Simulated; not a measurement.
# CuBr2Ca2O2, PBE with spin-orbit coupling: a self-consistent calculation at fixed positions

Program: an electronic-structure code (development build), plane waves with its own PAW datasets. The cell is a known structure type with other elements put in, at an estimated volume. It was generated, and needn't be a real material.

## Input

Lengths are in Å, energies in eV and positions fractional. Keys for the starting density, mixing and convergence are left out.

```yaml
crystal:
  lattice:
    - [0.0, 3.971685, 0.0]
    - [3.971685, 0.0, 0.0]
    - [1.985842, 1.985842, -7.717524]
  atoms:
    - { symbol: Cu, position: [0.5, 0.5, 0.0], spin: 1, spin_axis: [0.2418, 0.2418, -0.93971] }
    - { symbol: Br, position: [0.31738, 0.31738, 0.36524] }
    - { symbol: Br, position: [0.68262, 0.68262, 0.63476] }
    - { symbol: Ca, position: [0.10434, 0.10434, 0.79132] }
    - { symbol: Ca, position: [0.89566, 0.89566, 0.20868] }
    - { symbol: O, position: [0.5, 0.0, 0.0] }
    - { symbol: O, position: [0.0, 0.5, 0.0] }
kpoints:
  mp_grid: { grid: [5, 5, 3], shift: [0.0, 0.0, 0.5] }
magnetization:
  noncollinear: true
  spin_orbit: true
scf:
  occupations: { method: fermi_dirac, width: 0.0592 }
hamiltonian:
  pseudopotentials: { kind: paw_fr }
  xc: pbe
basis:
  ecutwfc: 420
```

## Result

- Free energy: -16969.3193 eV per cell, -2424.1885 eV per atom (its zero depends on the PAW datasets)
- Energy extrapolated to zero smearing: -16969.3152 eV per cell
- Valence electrons: 65
- k-points at the start of the run: 24
- Spin: spinor wavefunctions, with every site's spin moment under 0.01 μB

Electrons near each atom are the smooth valence density's integral over a sphere (radii in Å: Cu 1.40, Br 1.40, Ca 1.40, O 0.95). The spheres may overlap, only waves up to 11 Å⁻¹ are summed, and the values aren't ionic charges.

| Atom | Electrons |
|---|---|
| Cu 1 | 18.98 |
| Br 2 | 6.16 |
| Br 3 | 6.16 |
| Ca 4 | 8.45 |
| Ca 5 | 8.45 |
| O 6 | 5.64 |
| O 7 | 5.64 |

Long-wave Fourier components of the smooth valence density, as its integral over the cell times exp(-iG·r), in electrons:

| h k l | d, Å | Re | Im |
|---|---|---|---|
| 0 0 1 | 7.718 | 26.1 | 0.00 |
| 0 0 2 | 3.859 | 13.5 | 0.00 |
| 0 1 0 | 3.846 | -8.65 | 0.00 |
| 1 0 0 | 3.846 | -8.65 | 0.00 |
| 0 1 1 | 3.846 | -8.65 | 0.00 |
| 1 0 1 | 3.846 | -8.65 | 0.00 |
| 0 1 -1 | 3.144 | -13.2 | 0.00 |
| 1 0 -1 | 3.144 | -13.2 | 0.00 |
| 0 1 2 | 3.144 | -13.2 | 0.00 |
| 1 0 2 | 3.144 | -13.2 | 0.00 |
| 1 -1 0 | 2.808 | 21.1 | 0.00 |
| 1 1 1 | 2.808 | 21.1 | 0.00 |
| 1 1 0 | 2.639 | 5.10 | 0.00 |
| 1 -1 1 | 2.639 | 5.10 | 0.00 |

This state isn't known to be the ground state.
